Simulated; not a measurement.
# SnAu2Se4Cd, PBE: a self-consistent calculation at fixed positions

Program: an electronic-structure code (development build), plane waves with its own PAW datasets. The cell is a known structure type with other elements put in, at an estimated volume. It was generated, and needn't be a real material.

## Input

Lengths are in Å, energies in eV and positions fractional. Keys for the starting density, mixing and convergence are left out.

```yaml
crystal:
  lattice:
    - [0.0, 5.942028, 0.0]
    - [5.942028, 0.0, 0.0]
    - [2.971014, 2.971014, -5.713008]
  atoms:
    - { symbol: Sn, position: [0.5, 0.5, 0.0] }
    - { symbol: Au, position: [0.25, 0.75, 0.5] }
    - { symbol: Au, position: [0.75, 0.25, 0.5] }
    - { symbol: Se, position: [0.4042, 0.4042, 0.7326] }
    - { symbol: Se, position: [0.5958, 0.1368, 0.2674] }
    - { symbol: Se, position: [0.8632, 0.8632, 0.7326] }
    - { symbol: Se, position: [0.1368, 0.5958, 0.2674] }
    - { symbol: Cd, position: [0.0, 0.0, 0.0] }
kpoints:
  mp_grid: { grid: [4, 4, 3], shift: [0.0, 0.0, 0.0] }
magnetization:
  spin_polarized: false
scf:
  occupations: { method: fermi_dirac }
  lower_state_search: "off"
hamiltonian:
  pseudopotentials: { kind: paw }
  xc: pbe
basis:
  ecutwfc: 420
```

## Result

- Free energy: -62454.4507 eV per cell, -7806.8063 eV per atom (its zero depends on the PAW datasets)
- Energy extrapolated to zero smearing: -62454.4435 eV per cell
- Valence electrons: 136
- k-points at the start of the run: 17
- Spin: not polarised

Electrons near each atom are the smooth valence density's integral over a sphere (radii in Å: Sn 1.40, Au 1.40, Se 1.40, Cd 1.40). The spheres may overlap, only waves up to 11 Å⁻¹ are summed, and the values aren't ionic charges.

| Atom | Electrons |
|---|---|
| Sn 1 | 12.51 |
| Au 2 | 18.04 |
| Au 3 | 18.04 |
| Se 4 | 15.23 |
| Se 5 | 15.23 |
| Se 6 | 15.23 |
| Se 7 | 15.23 |
| Cd 8 | 18.65 |

Long-wave Fourier components of the smooth valence density, as its integral over the cell times exp(-iG·r), in electrons:

| h k l | d, Å | Re | Im |
|---|---|---|---|
| 0 0 1 | 5.713 | -9.86 | 0.00 |
| 0 1 0 | 5.272 | 1.18 | 0.00 |
| 0 1 1 | 5.272 | 1.18 | 0.00 |
| 1 0 0 | 5.272 | 1.18 | 0.00 |
| 1 0 1 | 5.272 | 1.18 | 0.00 |
| 1 1 1 | 4.202 | -2.42 | 0.00 |
| 1 -1 0 | 4.202 | -2.41 | 0.00 |
| 1 1 0 | 3.385 | 49.1 | 45.7 |
| 1 1 2 | 3.385 | 49.1 | -45.7 |
| 1 -1 1 | 3.385 | 49.1 | 45.7 |
| 1 -1 -1 | 3.385 | 49.1 | -45.7 |
| 0 1 2 | 3.207 | 10.3 | 0.00 |
| 0 1 -1 | 3.207 | 10.3 | 0.00 |
| 1 0 2 | 3.207 | 10.3 | 0.00 |

This state isn't known to be the ground state.
